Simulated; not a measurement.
# BaTiO3, a composed functional: a self-consistent calculation at fixed positions

Program: an electronic-structure code (development build), plane waves with its own PAW datasets. The cell matches entry 9014756 of the Crystallography Open Database, at 1.013 times its volume per atom.

## Input

Lengths are in Å, energies in eV and positions fractional. Keys for the starting density, mixing and convergence are left out.

```yaml
crystal:
  lattice:
    - [4.021263, 0.0, 0.0]
    - [0.010384, 4.021253, 0.0]
    - [0.010384, 0.010364, 4.021232]
  atoms:
    - { symbol: Ba, position: [0.0, 0.0, 0.0] }
    - { symbol: Ti, position: [0.486, 0.486, 0.486], spin: 1.0 }
    - { symbol: O, position: [0.5084, 0.5084, 0.0185] }
    - { symbol: O, position: [0.0185, 0.5084, 0.5084] }
    - { symbol: O, position: [0.5084, 0.0185, 0.5084] }
kpoints:
  mp_grid: { grid: [3, 3, 3], shift: [0, 0, 0] }
magnetization:
  spin_polarized: true
scf:
  occupations: { method: fermi_dirac }
hamiltonian:
  pseudopotentials: { kind: paw }
  xc:
    exchange: pbe
    correlation: pbe
    exx: { coeff: 0.448, omega: 0.131 }
basis:
  ecutwfc: 420
```

## Result

The hybrid ran on the mesh above. Its free energy and density were then corrected to a 5×5×5 mesh, by adding the change that a PBE run showed between the two meshes.

- Free energy: -10167.0575 eV per cell, -2033.4115 eV per atom (its zero depends on the PAW datasets)
- Valence electrons: 40
- k-points at the start of the run: 6
- Spin: collinear, with every site's spin moment under 0.01 μB

Electrons near each atom are the smooth valence density's integral over a sphere (radii in Å: Ba 1.40, Ti 1.40, O 0.95). The spheres may overlap, only waves up to 11 Å⁻¹ are summed, and the values aren't ionic charges.

| Atom | Electrons |
|---|---|
| Ba 1 | 7.41 |
| Ti 2 | 11.69 |
| O 3 | 5.79 |
| O 4 | 5.79 |
| O 5 | 5.79 |

Long-wave Fourier components of the smooth valence density, as its integral over the cell times exp(-iG·r), in electrons:

| h k l | d, Å | Re | Im |
|---|---|---|---|
| 0 0 1 | 4.021 | -8.45 | -0.83 |
| 0 1 0 | 4.021 | -8.45 | -0.83 |
| 1 0 0 | 4.021 | -8.45 | -0.83 |
| 0 1 1 | 2.847 | 5.40 | 2.26 |
| 1 0 1 | 2.847 | 5.40 | 2.26 |
| 1 1 0 | 2.847 | 5.40 | 2.26 |
| 1 -1 0 | 2.840 | 5.39 | 0.00 |
| 0 1 -1 | 2.840 | 5.39 | 0.00 |
| 1 0 -1 | 2.840 | 5.39 | 0.00 |
| 1 1 1 | 2.328 | 7.24 | -3.97 |
| 1 1 -1 | 2.320 | 7.25 | -1.33 |
| 1 -1 1 | 2.320 | 7.25 | -1.33 |
| 1 -1 -1 | 2.320 | 7.25 | 1.33 |
| 0 0 2 | 2.011 | 14.7 | -0.56 |

This state isn't known to be the ground state.
